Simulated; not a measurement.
# Cd2Cl2O2H2, r2SCAN: a self-consistent calculation at fixed positions

Program: an electronic-structure code (development build), plane waves with its own PAW datasets. The cell is strained, with displaced atoms. It was generated, and needn't be a real material.

## Input

Lengths are in Å, energies in eV and positions fractional. Keys for the starting density, mixing and convergence are left out.

```yaml
crystal:
  lattice:
    - [1.796099, 3.21006, 0.111225]
    - [-1.769131, 3.19449, 0.087313]
    - [0.067099, 0.321642, 10.092577]
  atoms:
    - { symbol: Cd, position: [0.349386, 0.29876, 0.002593] }
    - { symbol: Cd, position: [0.681414, 0.618147, 0.500965] }
    - { symbol: Cl, position: [0.354118, 0.323524, 0.342582] }
    - { symbol: Cl, position: [0.7209, 0.654584, 0.845749] }
    - { symbol: O, position: [0.025401, 0.979787, 0.105734] }
    - { symbol: O, position: [0.996302, 0.003765, 0.597466] }
    - { symbol: H, position: [0.965481, 0.018294, 0.013942] }
    - { symbol: H, position: [0.02315, 0.01754, 0.476628] }
kpoints:
  mp_grid: { grid: [6, 6, 2], shift: [0.0, 0.0, 0.5] }
magnetization:
  spin_polarized: false
scf:
  occupations: { method: fermi_dirac }
  lower_state_search: "off"
hamiltonian:
  pseudopotentials: { kind: paw }
  xc: r2scan
basis:
  ecutwfc: 500
```

## Result

- Free energy: -19873.3940 eV per cell, -2484.1743 eV per atom (its zero depends on the PAW datasets)
- Energy extrapolated to zero smearing: -19873.3940 eV per cell
- Valence electrons: 68
- k-points at the start of the run: 36
- Spin: not polarised

Electrons near each atom are the smooth valence density's integral over a sphere (radii in Å: Cd 1.40, Cl 1.28, O 0.95, H 0.66). The spheres may overlap, only waves up to 11 Å⁻¹ are summed, and the values aren't ionic charges.

| Atom | Electrons |
|---|---|
| Cd 1 | 18.71 |
| Cd 2 | 18.79 |
| Cl 3 | 6.26 |
| Cl 4 | 6.25 |
| O 5 | 5.81 |
| O 6 | 5.62 |
| H 7 | 1.17 |
| H 8 | 0.71 |

Long-wave Fourier components of the smooth valence density, as its integral over the cell times exp(-iG·r), in electrons:

| h k l | d, Å | Re | Im |
|---|---|---|---|
| 0 0 1 | 10.077 | -0.08 | -0.74 |
| 0 0 2 | 5.039 | 34.3 | -1.01 |
| 0 0 3 | 3.359 | -0.67 | -0.37 |
| 1 1 0 | 3.197 | -6.59 | -1.60 |
| 1 0 0 | 3.124 | -6.52 | 1.45 |
| 1 1 1 | 3.104 | 0.35 | 19.8 |
| 0 1 0 | 3.103 | -7.75 | -3.73 |
| 1 0 1 | 3.020 | -7.50 | -19.1 |
| 1 1 -1 | 2.994 | -9.32 | 21.5 |
| 0 1 1 | 2.982 | 0.64 | -18.5 |
| 0 1 -1 | 2.950 | 10.1 | -17.2 |
| 1 0 -1 | 2.949 | 4.14 | -20.9 |
| 1 1 2 | 2.780 | -7.20 | -13.5 |
| 1 0 2 | 2.707 | -9.58 | -8.77 |

This state isn't known to be the ground state.
